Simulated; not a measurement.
# ZnCl2, a composed functional: a self-consistent calculation at fixed positions

Program: an electronic-structure code (development build), plane waves with its own PAW datasets. The cell matches entry 5910154 of the Crystallography Open Database, at 1.036 times its volume per atom.

## Input

Lengths are in Å, energies in eV and positions fractional. Keys for the starting density, mixing and convergence are left out.

```yaml
crystal:
  lattice:
    - [6.3838386, 0.0, 0.0]
    - [5.26234688, 3.61401142, 0.0]
    - [5.26234688, 1.63299805, 3.22403072]
  atoms:
    - { symbol: Zn, position: [0.0, 0.0, 0.0] }
    - { symbol: Cl, position: [0.25, 0.25, 0.25] }
    - { symbol: Cl, position: [0.75, 0.75, 0.75] }
kpoints:
  mp_grid: { grid: [6, 6, 6], shift: [0.5, 0.5, 0.5] }
magnetization:
  spin_polarized: false
scf:
  occupations: { method: fermi_dirac, width: 0.1293 }
  lower_state_search: "off"
hamiltonian:
  pseudopotentials: { kind: paw }
  xc: { exchange: r2scan, correlation: pbe }
basis:
  ecutwfc: 500
```

## Result

- Free energy: -5495.9055 eV per cell, -1831.9685 eV per atom (its zero depends on the PAW datasets)
- Energy extrapolated to zero smearing: -5495.9055 eV per cell
- Valence electrons: 26
- k-points at the start of the run: 28
- Spin: not polarised

Electrons near each atom are the smooth valence density's integral over a sphere (radii in Å: Zn 1.40, Cl 1.28). The spheres may overlap, only waves up to 11 Å⁻¹ are summed, and the values aren't ionic charges.

| Atom | Electrons |
|---|---|
| Zn 1 | 10.72 |
| Cl 2 | 6.18 |
| Cl 3 | 6.18 |

Long-wave Fourier components of the smooth valence density, as the integral over the cell of the density times exp(-iG·r), in electrons:

| h k l | d, Å | Re | Im |
|---|---|---|---|
| 1 1 1 | 5.998 | 10.6 | 0.00 |
| 0 1 0 | 3.224 | 8.60 | 0.00 |
| 0 0 1 | 3.224 | 8.60 | 0.00 |
| 1 0 0 | 3.224 | 8.60 | 0.00 |
| 1 0 1 | 3.079 | 1.18 | 0.00 |
| 0 1 1 | 3.079 | 1.18 | 0.00 |
| 1 1 0 | 3.079 | 1.18 | 0.00 |
| 2 2 2 | 2.999 | 1.39 | 0.00 |
| 1 1 2 | 2.649 | 13.5 | 0.00 |
| 1 2 1 | 2.649 | 13.5 | 0.00 |
| 2 1 1 | 2.649 | 13.5 | 0.00 |
| 2 1 2 | 2.423 | 7.30 | 0.00 |
| 1 2 2 | 2.423 | 7.30 | 0.00 |
| 2 2 1 | 2.423 | 7.30 | 0.00 |

This state isn't known to be the ground state.
